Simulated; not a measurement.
# BaGeAg2La, a composed functional with spin-orbit coupling: a self-consistent calculation at fixed positions

Program: an electronic-structure code (development build), plane waves with its own PAW datasets. The cell is a crystal's, with a point defect. It was generated, and needn't be a real material.

## Input

Lengths are in Å, energies in eV and positions fractional. Keys for the starting density, mixing and convergence are left out.

```yaml
crystal:
  lattice:
    - [-0.123776, 4.800804, -0.030601]
    - [4.960073, -0.123776, -0.021936]
    - [2.444891, 2.37582, -5.906536]
  atoms:
    - { symbol: Ba, position: [0.391109, 0.365302, 0.245941] }
    - { symbol: Ge, position: [0.621203, 0.631678, 0.75601] }
    - { symbol: Ag, position: [0.730532, 0.203487, 0.520648] }
    - { symbol: Ag, position: [0.213065, 0.753625, 0.564238] }
    - { symbol: La, position: [0.017549, 0.065056, 0.023237] }
kpoints:
  mp_grid: { grid: [2, 2, 2], shift: [0, 0, 0] }
magnetization:
  noncollinear: true
  spin_orbit: true
scf:
  occupations: { method: fermi_dirac }
hamiltonian:
  pseudopotentials: { kind: paw_fr }
  xc:
    exchange: pbe
    correlation: pbe
    exx: { coeff: 0.43, omega: 0.212 }
basis:
  ecutwfc: 420
```

## Result

The hybrid ran on the mesh above. Its free energy and density were then corrected to a 4×4×3 mesh, by adding the change that a PBE run showed between the two meshes.

- Free energy: -31683.1948 eV per cell, -6336.6390 eV per atom (its zero depends on the PAW datasets)
- Valence electrons: 73
- k-points at the start of the run: 8
- Spin: spinor wavefunctions, with every site's spin moment under 0.01 μB

Electrons near each atom are the smooth valence density's integral over a sphere (radii in Å: Ba 1.40, Ge 1.40, Ag 1.40, La 1.40). The spheres may overlap, only waves up to 11 Å⁻¹ are summed, and the values aren't ionic charges.

| Atom | Electrons |
|---|---|
| Ba 1 | 7.52 |
| Ge 2 | 12.84 |
| Ag 3 | 18.13 |
| Ag 4 | 18.13 |
| La 5 | 8.04 |

Long-wave Fourier components of the smooth valence density, as its integral over the cell times exp(-iG·r), in electrons:

| h k l | d, Å | Re | Im |
|---|---|---|---|
| 0 0 1 | 5.880 | -23.8 | 12.9 |
| 0 1 1 | 4.582 | -17.0 | -6.10 |
| 0 1 0 | 4.551 | -0.96 | 2.19 |
| 1 0 1 | 4.461 | -3.37 | -5.60 |
| 1 0 0 | 4.421 | -4.87 | 3.93 |
| 1 -1 0 | 3.537 | -7.93 | 0.28 |
| 1 1 1 | 3.362 | -8.60 | -4.71 |
| 0 1 2 | 3.088 | 21.3 | -11.8 |
| 0 1 -1 | 3.060 | 12.8 | 3.26 |
| 1 0 2 | 3.055 | 7.40 | -4.57 |
| 1 -1 1 | 3.035 | 28.0 | 1.34 |
| 1 -1 -1 | 3.027 | 28.0 | 2.65 |
| 1 0 -1 | 3.016 | 7.91 | 2.65 |
| 0 0 2 | 2.940 | 11.6 | -12.5 |

This state isn't known to be the ground state.
